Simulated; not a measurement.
# Au2SrB2, a composed functional: a self-consistent calculation at fixed positions

Program: an electronic-structure code (development build), plane waves with its own PAW datasets. The cell is a known structure type with other elements put in, at an estimated volume. It was generated, and needn't be a real material.

## Input

Lengths are in Å, energies in eV and positions fractional. Keys for the starting density, mixing and convergence are left out.

```yaml
crystal:
  lattice:
    - [0.0, 4.037112, 0.0]
    - [4.037112, 0.0, 0.0]
    - [2.018556, 2.018556, -4.683788]
  atoms:
    - { symbol: Au, position: [0.75, 0.25, 0.5] }
    - { symbol: Au, position: [0.25, 0.75, 0.5] }
    - { symbol: Sr, position: [0.0, 0.0, 0.0] }
    - { symbol: B, position: [0.363, 0.363, 0.274] }
    - { symbol: B, position: [0.637, 0.637, 0.726] }
kpoints:
  mp_grid: { grid: [5, 5, 4], shift: [0.5, 0.5, 0.0] }
magnetization:
  spin_polarized: false
scf:
  occupations: { method: fermi_dirac }
  lower_state_search: "off"
hamiltonian:
  pseudopotentials: { kind: paw }
  xc: { exchange: { pbe: 0.16, rpw86: 0.84 }, correlation: pbesol }
basis:
  ecutwfc: 420
```

## Result

- Free energy: -30361.9932 eV per cell, -6072.3986 eV per atom (its zero depends on the PAW datasets)
- Energy extrapolated to zero smearing: -30361.9544 eV per cell
- Valence electrons: 54
- k-points at the start of the run: 33
- Spin: not polarised

Electrons near each atom are the smooth valence density's integral over a sphere (radii in Å: Au 1.40, Sr 1.40, B 1.15). The spheres may overlap, only waves up to 11 Å⁻¹ are summed, and the values aren't ionic charges.

| Atom | Electrons |
|---|---|
| Au 1 | 18.21 |
| Au 2 | 18.21 |
| Sr 3 | 8.22 |
| B 4 | 2.70 |
| B 5 | 2.70 |

Long-wave Fourier components of the smooth valence density, as its integral over the cell times exp(-iG·r), in electrons:

| h k l | d, Å | Re | Im |
|---|---|---|---|
| 0 0 1 | 4.684 | -24.4 | 0.00 |
| 0 1 0 | 3.708 | 3.44 | 0.00 |
| 0 1 1 | 3.708 | 3.44 | 0.00 |
| 1 0 0 | 3.708 | 3.44 | 0.00 |
| 1 0 1 | 3.708 | 3.44 | 0.00 |
| 1 1 1 | 2.855 | -15.5 | 0.00 |
| 1 -1 0 | 2.855 | -15.5 | 0.00 |
| 0 1 2 | 2.470 | 5.03 | 0.00 |
| 0 1 -1 | 2.470 | 5.03 | 0.00 |
| 1 0 2 | 2.470 | 5.03 | 0.00 |
| 1 0 -1 | 2.470 | 5.03 | 0.00 |
| 1 1 0 | 2.438 | 22.0 | 0.00 |
| 1 1 2 | 2.438 | 22.0 | 0.00 |
| 1 -1 1 | 2.438 | 22.0 | 0.00 |

This state isn't known to be the ground state.
